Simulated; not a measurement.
# TeRu, a composed functional: a self-consistent calculation at fixed positions

Program: an electronic-structure code (development build), plane waves with its own PAW datasets. The cell is a known structure type with other elements put in, at an estimated volume. It was generated, and needn't be a real material.

## Input

Lengths are in Å, energies in eV and positions fractional. Keys for the starting density, mixing and convergence are left out.

```yaml
crystal:
  lattice:
    - [0.0, 2.89219898, 2.89219898]
    - [2.89219898, 0.0, 2.89219898]
    - [2.89219898, 2.89219898, 0.0]
  atoms:
    - { symbol: Te, position: [0.0, 0.0, 0.0] }
    - { symbol: Ru, position: [0.25, 0.25, 0.25] }
kpoints:
  mp_grid: { grid: [5, 5, 5], shift: [0.0, 0.0, 0.0] }
magnetization:
  spin_polarized: false
scf:
  occupations: { method: gaussian, width: 0.0728 }
  lower_state_search: "off"
hamiltonian:
  pseudopotentials: { kind: paw }
  xc: { exchange: pbe, correlation: vwn5 }
basis:
  ecutwfc: 420
```

## Result

- Free energy: -12967.4039 eV per cell, -6483.7020 eV per atom (its zero depends on the PAW datasets)
- Energy extrapolated to zero smearing: -12967.4021 eV per cell
- Valence electrons: 32
- k-points at the start of the run: 10
- Spin: not polarised

Electrons near each atom are the smooth valence density's integral over a sphere (radii in Å: Te 1.40, Ru 1.40). The spheres may overlap, only waves up to 11 Å⁻¹ are summed, and the values aren't ionic charges.

| Atom | Electrons |
|---|---|
| Te 1 | 14.46 |
| Ru 2 | 15.42 |

Long-wave Fourier components of the smooth valence density, as its integral over the cell times exp(-iG·r), in electrons:

| h k l | d, Å | Re | Im |
|---|---|---|---|
| 0 0 1 | 3.340 | 10.2 | -10.6 |
| 0 1 0 | 3.340 | 10.2 | -10.6 |
| 1 0 0 | 3.340 | 10.2 | -10.6 |
| 1 1 1 | 3.340 | 10.2 | 10.6 |
| 0 1 1 | 2.892 | -0.32 | 0.00 |
| 1 0 1 | 2.892 | -0.32 | 0.00 |
| 1 1 0 | 2.892 | -0.32 | 0.00 |
| 1 2 1 | 2.045 | 12.2 | 0.00 |
| 2 1 1 | 2.045 | 12.2 | 0.00 |
| 0 1 -1 | 2.045 | 12.2 | 0.00 |
| 1 0 -1 | 2.045 | 12.2 | 0.00 |
| 1 1 2 | 2.045 | 12.2 | 0.00 |
| 1 -1 0 | 2.045 | 12.2 | 0.00 |
| 0 1 2 | 1.744 | 4.87 | 4.47 |

This state isn't known to be the ground state.
